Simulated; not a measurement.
# SbPd, BLYP: a self-consistent calculation at fixed positions

Program: an electronic-structure code (development build), plane waves with its own PAW datasets. The cell is a known structure type with other elements put in, at an estimated volume. It was generated, and needn't be a real material.

## Input

Lengths are in Å, energies in eV and positions fractional. Keys for the starting density, mixing and convergence are left out.

```yaml
crystal:
  lattice:
    - [0.0, 2.745342, 2.745342]
    - [2.745342, 0.0, 2.745342]
    - [2.745342, 2.745342, 0.0]
  atoms:
    - { symbol: Sb, position: [0.0, 0.0, 0.0] }
    - { symbol: Pd, position: [0.5, 0.5, 0.5] }
kpoints:
  mp_grid: { grid: [6, 6, 6], shift: [0.0, 0.0, 0.0] }
magnetization:
  spin_polarized: false
scf:
  occupations: { method: fermi_dirac, width: 0.0494 }
  lower_state_search: "off"
hamiltonian:
  pseudopotentials: { kind: paw }
  xc: blyp
basis:
  ecutwfc: 420
```

## Result

- Free energy: -13489.1077 eV per cell, -6744.5539 eV per atom (its zero depends on the PAW datasets)
- Energy extrapolated to zero smearing: -13489.1008 eV per cell
- Valence electrons: 33
- k-points at the start of the run: 16
- Spin: not polarised

Electrons near each atom are the smooth valence density's integral over a sphere (radii in Å: Sb 1.40, Pd 1.40). The spheres may overlap, only waves up to 11 Å⁻¹ are summed, and the values aren't ionic charges.

| Atom | Electrons |
|---|---|
| Sb 1 | 13.18 |
| Pd 2 | 17.42 |

Long-wave Fourier components of the smooth valence density, as its integral over the cell times exp(-iG·r), in electrons:

| h k l | d, Å | Re | Im |
|---|---|---|---|
| 0 0 1 | 3.170 | -2.92 | 0.00 |
| 0 1 0 | 3.170 | -2.92 | 0.00 |
| 1 0 0 | 3.170 | -2.92 | 0.00 |
| 1 1 1 | 3.170 | -2.92 | 0.00 |
| 0 1 1 | 2.745 | 19.0 | 0.00 |
| 1 0 1 | 2.745 | 19.0 | 0.00 |
| 1 1 0 | 2.745 | 19.0 | 0.00 |
| 0 1 -1 | 1.941 | 12.7 | 0.00 |
| 1 0 -1 | 1.941 | 12.7 | 0.00 |
| 1 1 2 | 1.941 | 12.7 | 0.00 |
| 1 2 1 | 1.941 | 12.7 | 0.00 |
| 1 -1 0 | 1.941 | 12.7 | 0.00 |
| 2 1 1 | 1.941 | 12.7 | 0.00 |
| 0 1 2 | 1.655 | -0.72 | 0.00 |

This state isn't known to be the ground state.
